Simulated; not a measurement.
# K3GaF6, revPBE: a self-consistent calculation at fixed positions

Program: an electronic-structure code (development build), plane waves with its own PAW datasets. The cell matches entry 2108655 of the Crystallography Open Database, at 1.033 times its volume per atom.

## Input

Lengths are in Å, energies in eV and positions fractional. Keys for the starting density, mixing and convergence are left out.

```yaml
crystal:
  lattice:
    - [0.0, 4.380163, 4.380163]
    - [4.380163, 0.0, 4.380163]
    - [4.380163, 4.380163, 0.0]
  atoms:
    - { symbol: K, position: [0.25, 0.25, 0.25] }
    - { symbol: K, position: [0.75, 0.75, 0.75] }
    - { symbol: K, position: [0.0, 0.0, 0.0] }
    - { symbol: Ga, position: [0.5, 0.5, 0.5] }
    - { symbol: F, position: [0.7098, 0.2902, 0.2902] }
    - { symbol: F, position: [0.2902, 0.7098, 0.2902] }
    - { symbol: F, position: [0.2902, 0.7098, 0.7098] }
    - { symbol: F, position: [0.7098, 0.2902, 0.7098] }
    - { symbol: F, position: [0.2902, 0.2902, 0.7098] }
    - { symbol: F, position: [0.7098, 0.7098, 0.2902] }
kpoints:
  mp_grid: { grid: [4, 4, 4], shift: [0.0, 0.0, 0.0] }
magnetization:
  spin_polarized: false
scf:
  occupations: { method: methfessel_paxton, width: 0.0722 }
  lower_state_search: "off"
hamiltonian:
  pseudopotentials: { kind: paw }
  xc: revpbe
basis:
  ecutwfc: 420
```

## Result

- Free energy: -13279.3670 eV per cell, -1327.9367 eV per atom (its zero depends on the PAW datasets)
- Energy extrapolated to zero smearing: -13279.3670 eV per cell
- Valence electrons: 82
- k-points at the start of the run: 8
- Spin: not polarised

Electrons near each atom are the smooth valence density's integral over a sphere (radii in Å: K 1.40, Ga 1.40, F 0.96). The spheres may overlap, only waves up to 11 Å⁻¹ are summed, and the values aren't ionic charges.

| Atom | Electrons |
|---|---|
| K 1 | 7.81 |
| K 2 | 7.81 |
| K 3 | 7.89 |
| Ga 4 | 14.06 |
| F 5 | 6.76 |
| F 6 | 6.76 |
| F 7 | 6.76 |
| F 8 | 6.76 |
| F 9 | 6.76 |
| F 10 | 6.76 |

Long-wave Fourier components of the smooth valence density, as its integral over the cell times exp(-iG·r), in electrons:

| h k l | d, Å | Re | Im |
|---|---|---|---|
| 0 0 1 | 5.058 | -13.7 | 0.00 |
| 0 1 0 | 5.058 | -13.7 | 0.00 |
| 1 0 0 | 5.058 | -13.7 | 0.00 |
| 1 1 1 | 5.058 | -13.7 | 0.00 |
| 0 1 1 | 4.380 | 18.3 | 0.00 |
| 1 0 1 | 4.380 | 18.3 | 0.00 |
| 1 1 0 | 4.380 | 18.3 | 0.00 |
| 0 1 -1 | 3.097 | 16.2 | 0.00 |
| 1 0 -1 | 3.097 | 16.2 | 0.00 |
| 1 1 2 | 3.097 | 16.2 | 0.00 |
| 1 2 1 | 3.097 | 16.2 | 0.00 |
| 1 -1 0 | 3.097 | 16.2 | 0.00 |
| 2 1 1 | 3.097 | 16.2 | 0.00 |
| 0 1 2 | 2.641 | -1.95 | 0.00 |

This state isn't known to be the ground state.
